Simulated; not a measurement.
# Sr2PdO3, a composed functional: a self-consistent calculation at fixed positions

Program: an electronic-structure code (development build), plane waves with its own PAW datasets. The cell is strained, with displaced atoms. It was generated, and needn't be a real material.

## Input

Lengths are in Å, energies in eV and positions fractional. Keys for the starting density, mixing and convergence are left out.

```yaml
crystal:
  lattice:
    - [-0.088045, 3.536445, 0.105039]
    - [3.970965, -0.098628, -0.050181]
    - [2.022609, 1.528628, -6.929885]
  atoms:
    - { symbol: Sr, position: [0.367414, 0.350223, 0.296207] }
    - { symbol: Sr, position: [0.635476, 0.649606, 0.711264] }
    - { symbol: Pd, position: [0.988426, 0.049584, 0.002011] }
    - { symbol: O, position: [0.017763, 0.513372, 0.013354] }
    - { symbol: O, position: [0.173423, 0.155578, 0.686829] }
    - { symbol: O, position: [0.871312, 0.841996, 0.316754] }
kpoints:
  mp_grid: { grid: [5, 5, 3], shift: [0.0, 0.0, 0.5] }
magnetization:
  spin_polarized: false
scf:
  occupations: { method: fermi_dirac, width: 0.071 }
  lower_state_search: "off"
hamiltonian:
  pseudopotentials: { kind: paw }
  xc: { exchange: r2scan, correlation: pbe }
basis:
  ecutwfc: 500
```

## Result

- Free energy: -15805.6355 eV per cell, -2634.2726 eV per atom (its zero depends on the PAW datasets)
- Energy extrapolated to zero smearing: -15805.6331 eV per cell
- Valence electrons: 56
- k-points at the start of the run: 38
- Spin: not polarised

Electrons near each atom are the smooth valence density's integral over a sphere (radii in Å: Sr 1.40, Pd 1.40, O 0.95). The spheres may overlap, only waves up to 11 Å⁻¹ are summed, and the values aren't ionic charges.

| Atom | Electrons |
|---|---|
| Sr 1 | 8.06 |
| Sr 2 | 8.04 |
| Pd 3 | 17.51 |
| O 4 | 5.77 |
| O 5 | 5.62 |
| O 6 | 5.62 |

Long-wave Fourier components of the smooth valence density, as the integral over the cell of the density times exp(-iG·r), in electrons:

| h k l | d, Å | Re | Im |
|---|---|---|---|
| 0 0 1 | 6.947 | 13.2 | -0.55 |
| 0 1 1 | 3.837 | 6.04 | -3.28 |
| 0 1 0 | 3.792 | 6.49 | -3.68 |
| 0 0 2 | 3.474 | 1.41 | -0.53 |
| 1 0 0 | 3.467 | 16.0 | -0.37 |
| 1 0 1 | 3.376 | 16.4 | -0.76 |
| 0 1 2 | 3.046 | 6.18 | -3.00 |
| 0 1 -1 | 2.980 | 6.16 | -3.40 |
| 1 0 -1 | 2.886 | 14.8 | 2.07 |
| 1 0 2 | 2.734 | 14.2 | 0.27 |
| 1 -1 0 | 2.703 | 22.0 | 2.77 |
| 1 1 1 | 2.575 | 21.4 | -2.78 |
| 1 -1 -1 | 2.570 | 1.00 | 4.05 |
| 1 -1 1 | 2.471 | -0.77 | 4.57 |

This state isn't known to be the ground state.
